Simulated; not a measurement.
# Na3P3O3Mo, a composed functional: a self-consistent calculation at fixed positions

Program: an electronic-structure code (development build), plane waves with its own PAW datasets. The cell is a slab in vacuum. It was generated, and needn't be a real material.

## Input

Lengths are in Å, energies in eV and positions fractional. Keys for the starting density, mixing and convergence are left out.

```yaml
crystal:
  lattice:
    - [6.006204, 0.0, 0.0]
    - [2.994324, 5.442892, 0.0]
    - [0.0, 0.0, 21.5222631]
  atoms:
    - { symbol: Na, position: [0.250863, 0.384074, 0.42441729] }
    - { symbol: P, position: [0.349251, 0.945343, 0.56039648] }
    - { symbol: P, position: [0.933868, 0.745251, 0.43827682] }
    - { symbol: P, position: [0.372071, 0.686178, 0.39493988] }
    - { symbol: O, position: [0.953533, 0.212349, 0.43757205] }
    - { symbol: O, position: [0.473862, 0.337538, 0.52803154] }
    - { symbol: O, position: [0.020347, 0.373304, 0.5778219] }
    - { symbol: Mo, position: [0.329705, 0.289184, 0.60506012] }
    - { symbol: Na, position: [0.98778, 0.992536, 0.53106315] }
    - { symbol: Na, position: [0.664145, 0.616667, 0.4831866] }
kpoints:
  mp_grid: { grid: [4, 4, 1], shift: [0.5, 0.5, 0.0] }
magnetization:
  spin_polarized: false
scf:
  occupations: { method: fermi_dirac }
  lower_state_search: "off"
hamiltonian:
  pseudopotentials: { kind: paw }
  xc: { exchange: { pbe: 0.54, rpw86: 0.46 }, correlation: pbe }
efield:
  axis: 3
  dipole_correction: true
  amplitude: 0.13
basis:
  ecutwfc: 420
```

## Result

- Free energy: -13429.8353 eV per cell, -1342.9835 eV per atom (its zero depends on the PAW datasets)
- Energy extrapolated to zero smearing: -13429.7010 eV per cell
- Valence electrons: 74
- k-points at the start of the run: 8
- Spin: not polarised

Electrons near each atom are the smooth valence density's integral over a sphere (radii in Å: Na 1.40, P 1.39, O 0.95, Mo 1.40). The spheres may overlap, only waves up to 11 Å⁻¹ are summed, and the values aren't ionic charges.

| Atom | Electrons |
|---|---|
| Na 1 | 8.66 |
| P 2 | 4.45 |
| P 3 | 4.14 |
| P 4 | 3.96 |
| O 5 | 5.30 |
| O 6 | 5.50 |
| O 7 | 5.62 |
| Mo 8 | 13.08 |
| Na 9 | 8.63 |
| Na 10 | 8.60 |

Long-wave Fourier components of the smooth valence density, as its integral over the cell times exp(-iG·r), in electrons:

| h k l | d, Å | Re | Im |
|---|---|---|---|
| 0 0 1 | 21.522 | -66.1 | 3.57 |
| 0 0 2 | 10.761 | 45.8 | -5.34 |
| 0 0 3 | 7.174 | -20.9 | 4.51 |
| 0 1 0 | 5.443 | -10.1 | -16.2 |
| 0 0 4 | 5.381 | -0.16 | -1.77 |
| 0 1 1 | 5.277 | 16.5 | 16.1 |
| 0 1 -1 | 5.277 | 0.48 | 11.0 |
| 1 0 0 | 5.262 | 2.63 | -14.2 |
| 1 1 0 | 5.255 | -5.64 | 1.78 |
| 1 0 1 | 5.112 | 1.06 | 8.35 |
| 1 0 -1 | 5.112 | -7.14 | 12.9 |
| 1 1 1 | 5.105 | 1.58 | -6.11 |
| 1 1 -1 | 5.105 | 5.88 | 4.89 |
| 0 1 2 | 4.857 | -16.7 | -11.5 |

This state isn't known to be the ground state.
